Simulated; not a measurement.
# SrGe2Cd2, a composed functional: a self-consistent calculation at fixed positions

Program: an electronic-structure code (development build), plane waves with its own PAW datasets. The cell is strained, with displaced atoms. It was generated, and needn't be a real material.

## Input

Lengths are in Å, energies in eV and positions fractional. Keys for the starting density, mixing and convergence are left out.

```yaml
crystal:
  lattice:
    - [-0.057179, 4.7077, 0.187832]
    - [4.460843, -0.057179, 0.074883]
    - [2.10634, 2.085734, -5.598476]
  atoms:
    - { symbol: Sr, position: [0.001614, 0.001035, 0.982963] }
    - { symbol: Ge, position: [0.388522, 0.423465, 0.230622] }
    - { symbol: Ge, position: [0.637759, 0.560652, 0.772004] }
    - { symbol: Cd, position: [0.764395, 0.267559, 0.417806] }
    - { symbol: Cd, position: [0.240272, 0.788373, 0.449549] }
kpoints:
  mp_grid: { grid: [3, 3, 2], shift: [0, 0, 0] }
magnetization:
  spin_polarized: false
scf:
  occupations: { method: fermi_dirac }
hamiltonian:
  pseudopotentials: { kind: paw }
  xc:
    exchange: pbe
    correlation: pbe
    exx: [{ coeff: 0.317, omega: 1.004 }, { coeff: 0.073 }]
basis:
  ecutwfc: 420
```

## Result

The hybrid ran on the mesh above. Its free energy and density were then corrected to a 4×4×3 mesh, by adding the change that a PBE run showed between the two meshes.

- Free energy: -28655.9985 eV per cell, -5731.1997 eV per atom (its zero depends on the PAW datasets)
- Valence electrons: 78
- k-points at the start of the run: 10
- Spin: not polarised

Electrons near each atom are the smooth valence density's integral over a sphere (radii in Å: Sr 1.40, Ge 1.40, Cd 1.40). The spheres may overlap, only waves up to 11 Å⁻¹ are summed, and the values aren't ionic charges.

| Atom | Electrons |
|---|---|
| Sr 1 | 8.02 |
| Ge 2 | 13.14 |
| Ge 3 | 12.78 |
| Cd 4 | 18.85 |
| Cd 5 | 18.86 |

Long-wave Fourier components of the smooth valence density, as its integral over the cell times exp(-iG·r), in electrons:

| h k l | d, Å | Re | Im |
|---|---|---|---|
| 0 0 1 | 5.713 | -21.3 | -13.4 |
| 1 0 0 | 4.473 | -7.32 | 1.26 |
| 1 0 1 | 4.222 | -10.9 | 2.54 |
| 0 1 0 | 4.203 | -12.3 | -1.41 |
| 0 1 1 | 4.105 | -10.9 | -1.15 |
| 1 -1 0 | 3.277 | -3.93 | -7.05 |
| 1 1 1 | 3.190 | -2.88 | -6.66 |
| 1 0 -1 | 3.084 | 12.4 | 0.56 |
| 0 1 -1 | 2.947 | 10.9 | -0.72 |
| 1 1 0 | 2.886 | 36.7 | -5.21 |
| 1 -1 -1 | 2.882 | 24.8 | -6.36 |
| 0 0 2 | 2.857 | 3.06 | 20.1 |
| 0 1 2 | 2.847 | 24.0 | 5.56 |
| 1 0 2 | 2.845 | 11.4 | -2.37 |

This state isn't known to be the ground state.
